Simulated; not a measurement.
# Ba2Mn2P2S2, r2SCAN: a self-consistent calculation at fixed positions

Program: an electronic-structure code (development build), plane waves with its own PAW datasets. The cell is a known structure type with other elements put in, at an estimated volume. It was generated, and needn't be a real material.

## Input

Lengths are in Å, energies in eV and positions fractional. Keys for the starting density, mixing and convergence are left out.

```yaml
crystal:
  lattice:
    - [4.397661, 0.0, 0.0]
    - [0.0, 4.397661, 0.0]
    - [0.0, 0.0, 10.00064]
  atoms:
    - { symbol: Ba, position: [0.25, 0.25, 0.33343] }
    - { symbol: Ba, position: [0.75, 0.75, 0.66657] }
    - { symbol: Mn, position: [0.25, 0.75, 0.0] }
    - { symbol: Mn, position: [0.75, 0.25, 0.0] }
    - { symbol: P, position: [0.75, 0.75, 0.1444] }
    - { symbol: P, position: [0.25, 0.25, 0.8556] }
    - { symbol: S, position: [0.25, 0.75, 0.5] }
    - { symbol: S, position: [0.75, 0.25, 0.5] }
kpoints:
  mp_grid: { grid: [4, 4, 2], shift: [0.5, 0.5, 0.5] }
magnetization:
  spin_polarized: false
scf:
  occupations: { method: gaussian, width: 0.2427 }
  lower_state_search: "off"
hamiltonian:
  pseudopotentials: { kind: paw }
  xc: r2scan
basis:
  ecutwfc: 500
```

## Result

- Free energy: -23067.9896 eV per cell, -2883.4987 eV per atom (its zero depends on the PAW datasets)
- Energy extrapolated to zero smearing: -23067.7921 eV per cell
- Valence electrons: 72
- k-points at the start of the run: 3
- Spin: not polarised

Electrons near each atom are the smooth valence density's integral over a sphere (radii in Å: Ba 1.40, Mn 1.40, P 1.39, S 1.32). The spheres may overlap, only waves up to 11 Å⁻¹ are summed, and the values aren't ionic charges.

| Atom | Electrons |
|---|---|
| Ba 1 | 7.53 |
| Ba 2 | 7.53 |
| Mn 3 | 14.05 |
| Mn 4 | 14.05 |
| P 5 | 4.28 |
| P 6 | 4.28 |
| S 7 | 5.43 |
| S 8 | 5.43 |

Long-wave Fourier components of the smooth valence density, as its integral over the cell times exp(-iG·r), in electrons:

| h k l | d, Å | Re | Im |
|---|---|---|---|
| 0 0 1 | 10.001 | 14.2 | 0.00 |
| 0 0 2 | 5.000 | 26.9 | 0.00 |
| 0 1 1 | 4.026 | -4.63 | 0.00 |
| 0 1 -1 | 4.026 | 4.63 | 0.00 |
| 1 0 1 | 4.026 | -4.63 | 0.00 |
| 1 0 -1 | 4.026 | 4.63 | 0.00 |
| 0 0 3 | 3.333 | 20.1 | 0.00 |
| 0 1 2 | 3.302 | 11.1 | 0.00 |
| 0 1 -2 | 3.302 | -11.1 | 0.00 |
| 1 0 2 | 3.302 | 11.1 | 0.00 |
| 1 0 -2 | 3.302 | -11.1 | 0.00 |
| 1 1 0 | 3.110 | 15.7 | 0.00 |
| 1 -1 0 | 3.110 | -15.7 | 0.00 |
| 1 1 1 | 2.969 | 16.5 | 0.00 |

This state isn't known to be the ground state.
